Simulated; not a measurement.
# BaNd2NiO5, PBE: a self-consistent calculation at fixed positions

Program: an electronic-structure code (development build), plane waves with its own PAW datasets. The cell matches entry 2002116 of the Crystallography Open Database, at 1.019 times its volume per atom.

## Input

Lengths are in Å, energies in eV and positions fractional. Keys for the starting density, mixing and convergence are left out.

```yaml
crystal:
  lattice:
    - [0.0, 5.968863, 0.0]
    - [3.852794, 0.0, 0.0]
    - [1.926397, 2.984431, -5.860694]
  atoms:
    - { symbol: Ba, position: [0.0, 0.0, 0.0] }
    - { symbol: Nd, position: [0.7023, 0.2023, 0.5954] }
    - { symbol: Nd, position: [0.2977, 0.7977, 0.4046] }
    - { symbol: Ni, position: [0.5, 0.5, 0.0] }
    - { symbol: O, position: [0.112, 0.356, 0.288] }
    - { symbol: O, position: [0.6, 0.356, 0.288] }
    - { symbol: O, position: [0.888, 0.644, 0.712] }
    - { symbol: O, position: [0.4, 0.644, 0.712] }
    - { symbol: O, position: [0.5, 0.0, 0.0] }
kpoints:
  mp_grid: { grid: [4, 5, 3], shift: [0.0, 0.5, 0.0] }
magnetization:
  spin_polarized: false
scf:
  occupations: { method: fermi_dirac }
  lower_state_search: "off"
hamiltonian:
  pseudopotentials: { kind: paw }
  xc: pbe
basis:
  ecutwfc: 420
```

## Result

- Free energy: -29295.9245 eV per cell, -3255.1027 eV per atom (its zero depends on the PAW datasets)
- Energy extrapolated to zero smearing: -29295.3477 eV per cell
- Valence electrons: 86
- k-points at the start of the run: 31
- Spin: not polarised

Electrons near each atom are the smooth valence density's integral over a sphere (radii in Å: Ba 1.40, Nd 1.40, Ni 1.38, O 0.95). The spheres may overlap, only waves up to 11 Å⁻¹ are summed, and the values aren't ionic charges.

| Atom | Electrons |
|---|---|
| Ba 1 | 7.33 |
| Nd 2 | 11.60 |
| Nd 3 | 11.60 |
| Ni 4 | 17.86 |
| O 5 | 5.60 |
| O 6 | 5.60 |
| O 7 | 5.60 |
| O 8 | 5.60 |
| O 9 | 5.71 |

Long-wave Fourier components of the smooth valence density, as its integral over the cell times exp(-iG·r), in electrons:

| h k l | d, Å | Re | Im |
|---|---|---|---|
| 0 0 1 | 5.861 | 5.75 | 0.00 |
| 1 0 0 | 5.319 | -21.8 | 0.00 |
| 1 0 1 | 5.319 | -21.8 | 0.00 |
| 0 1 0 | 3.660 | -12.7 | 0.00 |
| 0 1 1 | 3.660 | -12.7 | 0.00 |
| 1 0 2 | 3.269 | -2.78 | 0.00 |
| 1 0 -1 | 3.269 | -2.78 | 0.00 |
| 1 1 1 | 3.237 | -0.58 | 0.00 |
| 1 -1 0 | 3.237 | -0.58 | 0.00 |
| 2 0 1 | 2.984 | 16.3 | 0.00 |
| 0 0 2 | 2.930 | 9.96 | 0.00 |
| 1 1 0 | 2.833 | 21.9 | 0.00 |
| 1 -1 1 | 2.833 | 21.9 | 0.00 |
| 1 1 2 | 2.833 | 21.9 | 0.00 |

This state isn't known to be the ground state.
